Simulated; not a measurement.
# Al2O2Br2, r2SCAN: a self-consistent calculation at fixed positions

Program: an electronic-structure code (development build), plane waves with its own PAW datasets. The cell is a known structure type with other elements put in, at an estimated volume. It was generated, and needn't be a real material.

## Input

Lengths are in Å, energies in eV and positions fractional. Keys for the starting density, mixing and convergence are left out.

```yaml
crystal:
  lattice:
    - [3.729544, 0.0, 0.0]
    - [0.0, 3.719241, 0.0]
    - [0.0, 0.0, 7.9021]
  atoms:
    - { symbol: Al, position: [0.0, 0.5, 0.07] }
    - { symbol: Al, position: [0.5, 0.0, 0.93] }
    - { symbol: O, position: [0.0, 0.0, 0.94] }
    - { symbol: O, position: [0.5, 0.5, 0.06] }
    - { symbol: Br, position: [0.0, 0.0, 0.3] }
    - { symbol: Br, position: [0.5, 0.5, 0.7] }
kpoints:
  mp_grid: { grid: [5, 5, 3], shift: [0.0, 0.5, 0.5] }
magnetization:
  spin_polarized: false
scf:
  occupations: { method: fermi_dirac }
  lower_state_search: "off"
hamiltonian:
  pseudopotentials: { kind: paw }
  xc: r2scan
basis:
  ecutwfc: 500
```

## Result

- Free energy: -7810.8933 eV per cell, -1301.8155 eV per atom (its zero depends on the PAW datasets)
- Energy extrapolated to zero smearing: -7810.8933 eV per cell
- Valence electrons: 32
- k-points at the start of the run: 18
- Spin: not polarised

Electrons near each atom are the smooth valence density's integral over a sphere (radii in Å: Al 1.40, O 0.95, Br 1.40). The spheres may overlap, only waves up to 11 Å⁻¹ are summed, and the values aren't ionic charges.

| Atom | Electrons |
|---|---|
| Al 1 | 2.78 |
| Al 2 | 2.78 |
| O 3 | 5.84 |
| O 4 | 5.84 |
| Br 5 | 6.15 |
| Br 6 | 6.15 |

Long-wave Fourier components of the smooth valence density, as the integral over the cell of the density times exp(-iG·r), in electrons:

| h k l | d, Å | Re | Im |
|---|---|---|---|
| 0 0 1 | 7.902 | 10.9 | 0.00 |
| 0 0 2 | 3.951 | 1.65 | 0.00 |
| 1 0 1 | 3.373 | 0.00 | -3.57 |
| 1 0 -1 | 3.373 | 0.00 | 3.57 |
| 0 1 1 | 3.365 | 0.00 | -2.60 |
| 0 1 -1 | 3.365 | 0.00 | 2.60 |
| 1 0 2 | 2.712 | 0.00 | 7.93 |
| 1 0 -2 | 2.712 | 0.00 | -7.93 |
| 0 1 2 | 2.708 | 0.00 | 8.83 |
| 0 1 -2 | 2.708 | 0.00 | -8.83 |
| 0 0 3 | 2.634 | 6.94 | 0.00 |
| 1 1 0 | 2.634 | 12.4 | 0.00 |
| 1 -1 0 | 2.634 | 12.4 | 0.00 |
| 1 1 1 | 2.498 | 6.17 | 0.00 |

This state isn't known to be the ground state.
